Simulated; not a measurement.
# W2Cd2O8, PBE: a self-consistent calculation at fixed positions

Program: an electronic-structure code (development build), plane waves with its own PAW datasets. The cell is a slab in vacuum. It was generated, and needn't be a real material.

## Input

Lengths are in Å, energies in eV and positions fractional. Keys for the starting density, mixing and convergence are left out.

```yaml
crystal:
  lattice:
    - [5.038572, 0.0, 0.0]
    - [-0.264687, 7.975112, 0.0]
    - [0.0, 0.0, 11.0025]
  atoms:
    - { symbol: W, position: [0.009638, 0.185954, 0.32299] }
    - { symbol: W, position: [0.003259, 0.18874, 0.008757] }
    - { symbol: Cd, position: [0.502843, 0.908767, 0.180696] }
    - { symbol: Cd, position: [0.507004, 0.466616, 0.139366] }
    - { symbol: O, position: [0.194028, 0.439651, 0.293271] }
    - { symbol: O, position: [0.817459, 0.26411, 0.145099] }
    - { symbol: O, position: [0.808605, 0.940914, 0.029128] }
    - { symbol: O, position: [0.186426, 0.110209, 0.1815] }
    - { symbol: O, position: [0.244155, 0.726547, 0.070093] }
    - { symbol: O, position: [0.771435, 0.025755, 0.328285] }
    - { symbol: O, position: [0.75889, 0.647087, 0.254202] }
    - { symbol: O, position: [0.261401, 0.773223, 0.359796] }
kpoints:
  mp_grid: { grid: [4, 3, 1], shift: [0.0, 0.0, 0.0] }
magnetization:
  spin_polarized: false
scf:
  occupations: { method: fermi_dirac }
  lower_state_search: "off"
hamiltonian:
  pseudopotentials: { kind: paw }
  xc: pbe
basis:
  ecutwfc: 420
```

## Result

- Free energy: -41792.7894 eV per cell, -3482.7324 eV per atom (its zero depends on the PAW datasets)
- Energy extrapolated to zero smearing: -41792.4383 eV per cell
- Valence electrons: 116
- k-points at the start of the run: 7
- Spin: not polarised

Electrons near each atom are the smooth valence density's integral over a sphere (radii in Å: W 1.40, Cd 1.40, O 0.95). The spheres may overlap, only waves up to 11 Å⁻¹ are summed, and the values aren't ionic charges.

| Atom | Electrons |
|---|---|
| W 1 | 12.84 |
| W 2 | 12.19 |
| Cd 3 | 18.55 |
| Cd 4 | 18.51 |
| O 5 | 5.39 |
| O 6 | 5.63 |
| O 7 | 5.36 |
| O 8 | 5.65 |
| O 9 | 5.27 |
| O 10 | 5.73 |
| O 11 | 5.23 |
| O 12 | 5.14 |

Long-wave Fourier components of the smooth valence density, as its integral over the cell times exp(-iG·r), in electrons:

| h k l | d, Å | Re | Im |
|---|---|---|---|
| 0 0 1 | 11.002 | 36.6 | -79.7 |
| 0 1 0 | 7.975 | 12.9 | -10.3 |
| 0 1 1 | 6.457 | -1.31 | -10.6 |
| 0 1 -1 | 6.457 | 5.16 | 0.74 |
| 0 0 2 | 5.501 | -20.7 | -25.5 |
| 1 0 0 | 5.036 | -3.77 | 0.01 |
| 1 0 1 | 4.579 | -8.89 | 15.1 |
| 1 0 -1 | 4.579 | -7.31 | -7.58 |
| 0 1 2 | 4.528 | 4.23 | 3.51 |
| 0 1 -2 | 4.528 | -1.46 | -9.26 |
| 1 -1 0 | 4.323 | 7.14 | 32.9 |
| 1 1 0 | 4.196 | 15.6 | -19.7 |
| 1 -1 1 | 4.024 | 25.5 | 4.17 |
| 1 -1 -1 | 4.024 | -12.0 | 9.45 |

This state isn't known to be the ground state.
